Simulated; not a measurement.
# K2Fe4Se6, PBE: a self-consistent calculation at fixed positions

Program: an electronic-structure code (development build), plane waves with its own PAW datasets. The cell is a known structure type with other elements put in, then strained and with its atoms displaced. It was generated, and needn't be a real material.

## Input

Lengths are in Å, energies in eV and positions fractional. Keys for the starting density, mixing and convergence are left out.

```yaml
crystal:
  lattice:
    - [4.586568, 5.613811, -0.002738]
    - [4.600912, -5.625569, -0.012402]
    - [0.009072, -0.004747, -5.533681]
  atoms:
    - { symbol: K, position: [0.634222, 0.318586, 0.76343] }
    - { symbol: K, position: [0.334442, 0.694926, 0.231276] }
    - { symbol: Fe, position: [0.865973, 0.833341, 0.011074] }
    - { symbol: Fe, position: [0.176425, 0.170077, 0.476448] }
    - { symbol: Fe, position: [0.154834, 0.159201, 0.011442] }
    - { symbol: Fe, position: [0.831827, 0.835503, 0.5075] }
    - { symbol: Se, position: [0.102977, 0.876207, 0.766881] }
    - { symbol: Se, position: [0.891714, 0.136528, 0.246189] }
    - { symbol: Se, position: [0.577094, 0.814205, 0.787448] }
    - { symbol: Se, position: [0.397836, 0.181816, 0.24027] }
    - { symbol: Se, position: [0.790534, 0.585081, 0.271888] }
    - { symbol: Se, position: [0.179302, 0.379138, 0.742802] }
kpoints:
  mp_grid: { grid: [3, 3, 3], shift: [0.5, 0.0, 0.0] }
magnetization:
  spin_polarized: false
scf:
  occupations: { method: fermi_dirac }
  lower_state_search: "off"
hamiltonian:
  pseudopotentials: { kind: paw }
  xc: pbe
basis:
  ecutwfc: 420
```

## Result

- Free energy: -53816.3158 eV per cell, -4484.6930 eV per atom (its zero depends on the PAW datasets)
- Energy extrapolated to zero smearing: -53816.1442 eV per cell
- Valence electrons: 178
- k-points at the start of the run: 14
- Spin: not polarised

Electrons near each atom are the smooth valence density's integral over a sphere (radii in Å: K 1.40, Fe 1.40, Se 1.40). The spheres may overlap, only waves up to 11 Å⁻¹ are summed, and the values aren't ionic charges.

| Atom | Electrons |
|---|---|
| K 1 | 7.82 |
| K 2 | 7.82 |
| Fe 3 | 16.00 |
| Fe 4 | 16.36 |
| Fe 5 | 16.33 |
| Fe 6 | 15.80 |
| Se 7 | 15.25 |
| Se 8 | 15.12 |
| Se 9 | 15.01 |
| Se 10 | 15.47 |
| Se 11 | 15.14 |
| Se 12 | 15.35 |

Long-wave Fourier components of the smooth valence density, as its integral over the cell times exp(-iG·r), in electrons:

| h k l | d, Å | Re | Im |
|---|---|---|---|
| 0 1 0 | 7.122 | 33.1 | -2.90 |
| 1 0 0 | 7.104 | 31.5 | -3.07 |
| 1 -1 0 | 5.620 | 64.6 | -3.54 |
| 0 0 1 | 5.534 | 4.99 | -3.71 |
| 1 1 0 | 4.594 | -29.1 | -5.52 |
| 0 1 1 | 4.377 | -12.5 | 2.83 |
| 1 0 1 | 4.369 | 14.3 | -3.10 |
| 1 0 -1 | 4.362 | -13.3 | -0.91 |
| 0 1 -1 | 4.362 | 22.3 | 3.16 |
| 1 -1 -1 | 3.946 | 12.6 | 1.81 |
| 1 -1 1 | 3.940 | -14.4 | -1.21 |
| 0 2 0 | 3.561 | -43.6 | 1.73 |
| 2 0 0 | 3.552 | -25.4 | -0.89 |
| 1 1 1 | 3.540 | -1.98 | -0.64 |

This state isn't known to be the ground state.
